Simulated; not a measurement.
# CrF6K2Na, r2SCAN +U: a self-consistent calculation at fixed positions

Program: an electronic-structure code (development build), plane waves with its own PAW datasets. The cell is strained, with displaced atoms. It was generated, and needn't be a real material.

## Input

Lengths are in Å, energies in eV and positions fractional. Keys for the starting density, mixing and convergence are left out.

```yaml
crystal:
  lattice:
    - [-0.03087, 3.927328, 4.206248]
    - [4.041999, -0.067345, 4.242723]
    - [3.915366, 3.837171, 0.059288]
  atoms:
    - { symbol: Cr, position: [0.994956, 0.985425, 0.032869], spin: 3.0 }
    - { symbol: F, position: [0.748427, 0.231895, 0.234137], spin: 0.0 }
    - { symbol: F, position: [0.24426, 0.765125, 0.220002], spin: 0.0 }
    - { symbol: F, position: [0.215617, 0.755139, 0.776247], spin: 0.0 }
    - { symbol: F, position: [0.760167, 0.23812, 0.756861], spin: 0.0 }
    - { symbol: F, position: [0.214588, 0.238606, 0.767548], spin: 0.0 }
    - { symbol: F, position: [0.7779, 0.783683, 0.227425], spin: 0.0 }
    - { symbol: K, position: [0.237206, 0.257058, 0.250592], spin: 0.0 }
    - { symbol: K, position: [0.771144, 0.735099, 0.741713], spin: 0.0 }
    - { symbol: Na, position: [0.509863, 0.485794, 0.490283], spin: 0.0 }
kpoints:
  mp_grid: { grid: [4, 4, 4], shift: [0.5, 0.5, 0.5] }
magnetization:
  spin_polarized: true
scf:
  occupations: { method: fermi_dirac }
  lower_state_search: "off"
hamiltonian:
  pseudopotentials: { kind: paw }
  xc: r2scan
  hubbard:
    projectors: all-electron-ortho-atomic
    sites: [{ species: Cr, l: d, u_eff: 2.09 }]
total_charge: -1
basis:
  ecutwfc: 500
```

## Result

- Free energy: -12817.0277 eV per cell, -1281.7028 eV per atom (its zero depends on the PAW datasets)
- Energy extrapolated to zero smearing: -12817.0171 eV per cell
- Valence electrons: 84
- k-points at the start of the run: 32
- Spin: collinear
- Total spin moment of the cell: about 4.0 μB

Electrons near each atom are the smooth valence density's integral over a sphere (radii in Å: Cr 1.40, F 0.96, K 1.40, Na 1.40). The spheres may overlap, only waves up to 11 Å⁻¹ are summed, and the values aren't ionic charges. The spin moments are the program's own, from other spheres that don't overlap.

| Atom | Electrons | Spin moment, μB |
|---|---|---|
| Cr 1 | 15.46 | 2.74 |
| F 2 | 6.86 | 0.05 |
| F 3 | 6.88 | 0.03 |
| F 4 | 6.80 | 0.03 |
| F 5 | 6.80 | 0.01 |
| F 6 | 6.79 | 0.03 |
| F 7 | 6.87 | 0.05 |
| K 8 | 7.87 | 0.00 |
| K 9 | 7.88 | 0.01 |
| Na 10 | 8.88 | 0.00 |

Eigenvalues of the Hubbard occupation matrices (spin up; spin down):

- Cr 1 3d: 0.19 0.94 0.98 0.98 0.98; 0.07 0.07 0.07 0.14 0.15

Long-wave Fourier components of the smooth valence density, as its integral over the cell times exp(-iG·r), in electrons:

| h k l | d, Å | Re | Im |
|---|---|---|---|
| 0 1 0 | 4.743 | 6.75 | 0.20 |
| 1 0 0 | 4.690 | 9.81 | 0.98 |
| 1 1 1 | 4.632 | 8.76 | -1.48 |
| 0 0 1 | 4.545 | 7.94 | -2.63 |
| 1 1 0 | 4.194 | 18.9 | 3.77 |
| 0 1 1 | 3.991 | 18.4 | -0.75 |
| 1 0 1 | 3.914 | 18.3 | -1.10 |
| 1 2 1 | 2.926 | 15.6 | 1.41 |
| 2 1 1 | 2.870 | 15.2 | 1.87 |
| 1 0 -1 | 2.858 | 14.9 | -1.70 |
| 0 1 -1 | 2.852 | 14.7 | 5.47 |
| 1 -1 0 | 2.852 | 14.5 | -1.75 |
| 1 1 2 | 2.740 | 14.1 | -3.51 |
| 1 2 0 | 2.523 | -0.67 | 1.65 |

This state isn't known to be the ground state.
